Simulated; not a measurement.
# F6Rb2MnK, PBE: a self-consistent calculation at fixed positions

Program: an electronic-structure code (development build), plane waves with its own PAW datasets. The cell is a known structure type with other elements put in, at an estimated volume. It was generated, and needn't be a real material.

## Input

Lengths are in Å, energies in eV and positions fractional. Keys for the starting density, mixing and convergence are left out.

```yaml
crystal:
  lattice:
    - [0.0, 6.159789, 0.0]
    - [6.159789, 0.0, 0.0]
    - [3.079894, 3.079894, -4.515268]
  atoms:
    - { symbol: F, position: [0.218, 0.218, 0.564] }
    - { symbol: F, position: [0.782, 0.782, 0.436] }
    - { symbol: F, position: [0.21, 0.21, 0.0] }
    - { symbol: F, position: [0.21, 0.79, 0.0] }
    - { symbol: F, position: [0.79, 0.79, 0.0] }
    - { symbol: F, position: [0.79, 0.21, 0.0] }
    - { symbol: Rb, position: [0.25, 0.75, 0.5] }
    - { symbol: Rb, position: [0.75, 0.25, 0.5] }
    - { symbol: Mn, position: [0.0, 0.0, 0.0] }
    - { symbol: K, position: [0.5, 0.5, 0.0] }
kpoints:
  mp_grid: { grid: [4, 4, 4], shift: [0.0, 0.0, 0.0] }
magnetization:
  spin_polarized: false
scf:
  occupations: { method: fermi_dirac, width: 0.0181 }
  lower_state_search: "off"
hamiltonian:
  pseudopotentials: { kind: paw }
  xc: pbe
basis:
  ecutwfc: 420
```

## Result

- Free energy: -16829.9693 eV per cell, -1682.9969 eV per atom (its zero depends on the PAW datasets)
- Energy extrapolated to zero smearing: -16829.9430 eV per cell
- Valence electrons: 84
- k-points at the start of the run: 13
- Spin: not polarised

Electrons near each atom are the smooth valence density's integral over a sphere (radii in Å: F 0.96, Rb 1.40, Mn 1.40, K 1.40). The spheres may overlap, only waves up to 11 Å⁻¹ are summed, and the values aren't ionic charges.

| Atom | Electrons |
|---|---|
| F 1 | 6.70 |
| F 2 | 6.70 |
| F 3 | 6.74 |
| F 4 | 6.74 |
| F 5 | 6.74 |
| F 6 | 6.74 |
| Rb 7 | 7.44 |
| Rb 8 | 7.44 |
| Mn 9 | 15.99 |
| K 10 | 7.92 |

Long-wave Fourier components of the smooth valence density, as its integral over the cell times exp(-iG·r), in electrons:

| h k l | d, Å | Re | Im |
|---|---|---|---|
| 0 1 0 | 5.089 | 14.8 | 0.00 |
| 0 1 1 | 5.089 | 14.8 | 0.00 |
| 1 0 0 | 5.089 | 14.8 | 0.00 |
| 1 0 1 | 5.089 | 14.8 | 0.00 |
| 0 0 1 | 4.515 | 20.5 | 0.00 |
| 1 -1 0 | 4.356 | 21.1 | 0.00 |
| 1 1 1 | 4.356 | 21.1 | 0.00 |
| 1 1 0 | 3.135 | 15.5 | 0.00 |
| 1 1 2 | 3.135 | 15.5 | 0.00 |
| 1 -1 1 | 3.135 | 15.5 | 0.00 |
| 1 -1 -1 | 3.135 | 15.5 | 0.00 |
| 0 2 1 | 3.080 | 15.8 | 0.00 |
| 2 0 1 | 3.080 | 15.8 | 0.00 |
| 0 1 -1 | 2.704 | 4.27 | 0.00 |

This state isn't known to be the ground state.
